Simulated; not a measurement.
# Sn2Ta6, HSE06: a self-consistent calculation at fixed positions

Program: an electronic-structure code (development build), plane waves with its own PAW datasets. The cell matches entry 4123983 of the Crystallography Open Database, at 1.024 times its volume per atom.

## Input

Lengths are in Å, energies in eV and positions fractional. Keys for the starting density, mixing and convergence are left out.

```yaml
crystal:
  lattice:
    - [5.317906, 0.0, 0.0]
    - [0.0, 5.317906, 0.0]
    - [0.0, 0.0, 5.317906]
  atoms:
    - { symbol: Sn, position: [0.0, 0.0, 0.0] }
    - { symbol: Sn, position: [0.5, 0.5, 0.5] }
    - { symbol: Ta, position: [0.25, 0.0, 0.5] }
    - { symbol: Ta, position: [0.5, 0.75, 0.0] }
    - { symbol: Ta, position: [0.75, 0.0, 0.5] }
    - { symbol: Ta, position: [0.5, 0.25, 0.0] }
    - { symbol: Ta, position: [0.0, 0.5, 0.75] }
    - { symbol: Ta, position: [0.0, 0.5, 0.25] }
kpoints:
  mp_grid: { grid: [2, 2, 2], shift: [0, 0, 0] }
magnetization:
  spin_polarized: false
scf:
  occupations: { method: fermi_dirac }
hamiltonian:
  pseudopotentials: { kind: paw }
  xc: hse06
basis:
  ecutwfc: 420
```

## Result

The hybrid ran on the mesh above. Its free energy and density were then corrected to a 4×4×4 mesh, by adding the change that a PBE run showed between the two meshes.

- Free energy: -71654.2234 eV per cell, -8956.7779 eV per atom (its zero depends on the PAW datasets)
- Valence electrons: 106
- k-points at the start of the run: 4
- Spin: not polarised

Electrons near each atom are the smooth valence density's integral over a sphere (radii in Å: Sn 1.40, Ta 1.40). The spheres may overlap, only waves up to 11 Å⁻¹ are summed, and the values aren't ionic charges.

| Atom | Electrons |
|---|---|
| Sn 1 | 12.59 |
| Sn 2 | 12.59 |
| Ta 3 | 11.23 |
| Ta 4 | 11.23 |
| Ta 5 | 11.23 |
| Ta 6 | 11.23 |
| Ta 7 | 11.23 |
| Ta 8 | 11.23 |

Long-wave Fourier components of the smooth valence density, as its integral over the cell times exp(-iG·r), in electrons:

| h k l | d, Å | Re | Im |
|---|---|---|---|
| 0 1 1 | 3.760 | 2.82 | 0.00 |
| 0 1 -1 | 3.760 | 2.82 | 0.00 |
| 1 0 1 | 3.760 | 2.82 | 0.00 |
| 1 0 -1 | 3.760 | 2.82 | 0.00 |
| 1 1 0 | 3.760 | 2.82 | 0.00 |
| 1 -1 0 | 3.760 | 2.82 | 0.00 |
| 0 0 2 | 2.659 | 26.0 | 0.00 |
| 0 2 0 | 2.659 | 26.0 | 0.00 |
| 2 0 0 | 2.659 | 26.0 | 0.00 |
| 0 1 2 | 2.378 | 18.5 | 0.00 |
| 0 1 -2 | 2.378 | 18.5 | 0.00 |
| 0 2 1 | 2.378 | -18.5 | 0.00 |
| 0 2 -1 | 2.378 | -18.5 | 0.00 |
| 1 0 2 | 2.378 | -18.5 | 0.00 |

This state isn't known to be the ground state.
